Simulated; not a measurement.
# NiV2Se4, a composed functional: a self-consistent calculation at fixed positions

Program: an electronic-structure code (development build), plane waves with its own PAW datasets. The cell is a slab in vacuum. It was generated, and needn't be a real material.

## Input

Lengths are in Å, energies in eV and positions fractional. Keys for the starting density, mixing and convergence are left out.

```yaml
crystal:
  lattice:
    - [6.762014, 0.0, 0.0]
    - [2.670497, 5.344165, 0.0]
    - [0.0, 0.0, 12.23486]
  atoms:
    - { symbol: Ni, position: [0.932113, 0.086475, 0.107043], spin: 2.0 }
    - { symbol: V, position: [0.471878, 0.295494, 0.01447], spin: 2.0 }
    - { symbol: V, position: [0.425531, 0.766414, 0.160686], spin: 2.0 }
    - { symbol: Se, position: [0.086642, 0.18826, 0.248973] }
    - { symbol: Se, position: [0.57321, 0.091522, 0.176817] }
    - { symbol: Se, position: [0.125966, 0.614509, 0.112153] }
    - { symbol: Se, position: [0.731581, 0.473362, 0.065866] }
kpoints:
  mp_grid: { grid: [3, 4, 1], shift: [0.5, 0.0, 0.0] }
magnetization:
  spin_polarized: true
scf:
  occupations: { method: fermi_dirac }
hamiltonian:
  pseudopotentials: { kind: paw }
  xc: { exchange: r2scan, correlation: pbe }
basis:
  ecutwfc: 500
```

## Result

- Free energy: -33587.9726 eV per cell, -4798.2818 eV per atom (its zero depends on the PAW datasets)
- Energy extrapolated to zero smearing: -33587.9186 eV per cell
- Valence electrons: 108
- k-points at the start of the run: 7
- Spin: collinear
- Total spin moment of the cell: about 5.4 μB

Electrons near each atom are the smooth valence density's integral over a sphere (radii in Å: Ni 1.38, V 1.40, Se 1.40). The spheres may overlap, only waves up to 11 Å⁻¹ are summed, and the values aren't ionic charges. The spin moments are the program's own, from other spheres that don't overlap.

| Atom | Electrons | Spin moment, μB |
|---|---|---|
| Ni 1 | 17.77 | 0.59 |
| V 2 | 12.04 | 2.13 |
| V 3 | 11.90 | 2.06 |
| Se 4 | 14.98 | -0.02 |
| Se 5 | 15.17 | -0.12 |
| Se 6 | 15.03 | -0.18 |
| Se 7 | 15.36 | -0.11 |

Long-wave Fourier components of the smooth valence density, as its integral over the cell times exp(-iG·r), in electrons:

| h k l | d, Å | Re | Im |
|---|---|---|---|
| 0 0 1 | 12.235 | 66.0 | -68.8 |
| 0 0 2 | 6.117 | -1.06 | -65.2 |
| 1 0 0 | 6.049 | 1.98 | 2.79 |
| 1 0 1 | 5.422 | -6.63 | 2.21 |
| 1 0 -1 | 5.422 | -1.03 | 15.1 |
| 1 1 0 | 5.369 | 15.0 | -2.46 |
| 0 1 0 | 5.344 | 4.59 | -21.6 |
| 1 1 1 | 4.917 | 7.58 | 1.41 |
| 1 1 -1 | 4.917 | 23.2 | 13.1 |
| 0 1 1 | 4.897 | -18.5 | -22.0 |
| 0 1 -1 | 4.897 | 4.76 | 3.11 |
| 1 0 2 | 4.301 | 0.16 | 10.0 |
| 1 0 -2 | 4.301 | -13.1 | 14.5 |
| 0 0 3 | 4.078 | -22.1 | -25.7 |

This state isn't known to be the ground state.
